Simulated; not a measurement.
# Fe2N2, PBEsol: a self-consistent calculation at fixed positions

Program: an electronic-structure code (development build), plane waves with its own PAW datasets. The cell is a known structure type with other elements put in, at an estimated volume. It was generated, and needn't be a real material.

## Input

Lengths are in Å, energies in eV and positions fractional. Keys for the starting density, mixing and convergence are left out.

```yaml
crystal:
  lattice:
    - [0.0, 4.099864, 4.099864]
    - [2.049932, 0.0, 2.049932]
    - [2.049932, 2.049932, 0.0]
  atoms:
    - { symbol: Fe, position: [0.0, 0.0, 0.0], spin: 3.79, spin_axis: [0.0, 0.0, 1.0] }
    - { symbol: "N", position: [0.25, 0.5, 0.5] }
    - { symbol: Fe, position: [0.5, 0.0, 0.0], spin: 3.79, spin_axis: [1.0, 0.0, 0.0] }
    - { symbol: "N", position: [0.75, 0.5, 0.5] }
kpoints:
  mp_grid: { grid: [4, 7, 7], shift: [0.0, 0.0, 0.0] }
magnetization:
  noncollinear: true
  spin_orbit: false
scf:
  occupations: { method: methfessel_paxton, width: 0.1954 }
hamiltonian:
  pseudopotentials: { kind: paw }
  xc: pbesol
basis:
  ecutwfc: 420
```

## Result

The moments were held by a constraint that the input above leaves out: spin_locking {"lock_directions": true}.

- Free energy: -9653.9805 eV per cell, -2413.4951 eV per atom (its zero depends on the PAW datasets)
- Energy extrapolated to zero smearing: -9653.9796 eV per cell
- Valence electrons: 42
- k-points at the start of the run: 60
- Spin: spinor wavefunctions
- Total spin moment of the cell: about (2.3, 0.0, 2.3) μB

Electrons near each atom are the smooth valence density's integral over a sphere (radii in Å: Fe 1.40, N 1.02). The spheres may overlap, only waves up to 11 Å⁻¹ are summed, and the values aren't ionic charges. The spin moments are the program's own, under a smooth weight round each atom that overlaps its neighbours', so an atom can show some of a neighbour's spin and they needn't add up to the total.

| Atom | Electrons | Spin moment (x, y, z), μB |
|---|---|---|
| Fe 1 | 16.32 | 0.03, 0.00, 2.06 |
| N 2 | 4.93 | 0.26, 0.00, 0.26 |
| Fe 3 | 16.32 | 2.06, 0.00, 0.03 |
| N 4 | 4.93 | 0.26, 0.00, 0.26 |

Long-wave Fourier components of the smooth valence density, as its integral over the cell times exp(-iG·r), in electrons:

| h k l | d, Å | Re | Im |
|---|---|---|---|
| 0 0 1 | 2.367 | 14.2 | 0.00 |
| 0 1 0 | 2.367 | 14.2 | 0.00 |
| 2 0 0 | 2.367 | 14.1 | 0.00 |
| 2 1 1 | 2.367 | 14.2 | 0.00 |
| 0 1 1 | 2.050 | 21.4 | 0.00 |
| 2 0 1 | 2.050 | 21.4 | 0.00 |
| 2 1 0 | 2.050 | 21.4 | 0.00 |
| 2 2 1 | 1.450 | 13.1 | 0.00 |
| 4 1 1 | 1.450 | 13.1 | 0.00 |
| 0 1 -1 | 1.450 | 13.1 | 0.00 |
| 2 0 -1 | 1.450 | 13.1 | 0.00 |
| 2 1 2 | 1.450 | 13.1 | 0.00 |
| 2 -1 0 | 1.450 | 13.1 | 0.00 |
| 0 1 2 | 1.236 | 7.44 | 0.00 |
